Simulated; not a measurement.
# CoO3Ca2, a composed functional: a self-consistent calculation at fixed positions

Program: an electronic-structure code (development build), plane waves with its own PAW datasets. The cell is strained, with displaced atoms. It was generated, and needn't be a real material.

## Input

Lengths are in Å, energies in eV and positions fractional. Keys for the starting density, mixing and convergence are left out.

```yaml
crystal:
  lattice:
    - [2.511619, 2.275326, 0.010098]
    - [2.522418, -2.286778, 0.006627]
    - [1.561799, -0.011811, -10.603812]
  atoms:
    - { symbol: Co, position: [0.74501, 0.67341, 0.485423], spin: 3.0 }
    - { symbol: O, position: [0.176885, 0.116905, 0.503488] }
    - { symbol: O, position: [0.796821, 0.840013, 0.333376] }
    - { symbol: Ca, position: [0.261072, 0.305171, 0.278456] }
    - { symbol: Ca, position: [0.200704, 0.233591, 0.737089] }
    - { symbol: O, position: [0.679423, 0.677729, 0.671762] }
kpoints:
  mp_grid: { grid: [3, 3, 1], shift: [0, 0, 0] }
magnetization:
  spin_polarized: true
scf:
  occupations: { method: fermi_dirac }
hamiltonian:
  pseudopotentials: { kind: paw }
  xc:
    exchange: pbe
    correlation: pbe
    exx: { coeff: 0.149, omega: 0.314 }
basis:
  ecutwfc: 420
```

## Result

The hybrid ran on the mesh above. Its free energy and density were then corrected to a 5×5×2 mesh, by adding the change that a PBE run showed between the two meshes.

- Free energy: -10463.6572 eV per cell, -1743.9429 eV per atom (its zero depends on the PAW datasets)
- Valence electrons: 55
- k-points at the start of the run: 5
- Spin: collinear
- Total spin moment of the cell: about 3.2 μB

Electrons near each atom are the smooth valence density's integral over a sphere (radii in Å: Co 1.39, O 0.95, Ca 1.40). The spheres may overlap, only waves up to 11 Å⁻¹ are summed, and the values aren't ionic charges. The spin moments are the program's own, from other spheres that don't overlap.

| Atom | Electrons | Spin moment, μB |
|---|---|---|
| Co 1 | 16.98 | 2.47 |
| O 2 | 5.56 | 0.32 |
| O 3 | 5.82 | 0.15 |
| Ca 4 | 8.53 | -0.01 |
| Ca 5 | 8.47 | 0.00 |
| O 6 | 5.65 | 0.07 |

Long-wave Fourier components of the smooth valence density, as its integral over the cell times exp(-iG·r), in electrons:

| h k l | d, Å | Re | Im |
|---|---|---|---|
| 0 0 1 | 10.609 | -30.6 | -1.12 |
| 0 0 2 | 5.304 | -0.58 | 4.05 |
| 0 0 3 | 3.536 | -2.69 | -4.61 |
| 0 1 0 | 3.372 | -3.40 | 4.96 |
| 1 0 0 | 3.357 | 2.51 | 5.83 |
| 0 1 1 | 3.308 | 3.59 | -11.6 |
| 1 0 1 | 3.292 | -0.35 | -12.1 |
| 0 1 -1 | 3.127 | 1.17 | -9.54 |
| 1 0 -1 | 3.117 | -2.70 | -10.3 |
| 0 1 2 | 2.980 | -2.22 | 15.7 |
| 1 0 2 | 2.967 | -0.91 | 16.2 |
| 0 1 -2 | 2.728 | -0.12 | 11.5 |
| 1 0 -2 | 2.723 | 2.32 | 11.2 |
| 0 0 4 | 2.652 | 20.1 | 2.37 |

This state isn't known to be the ground state.
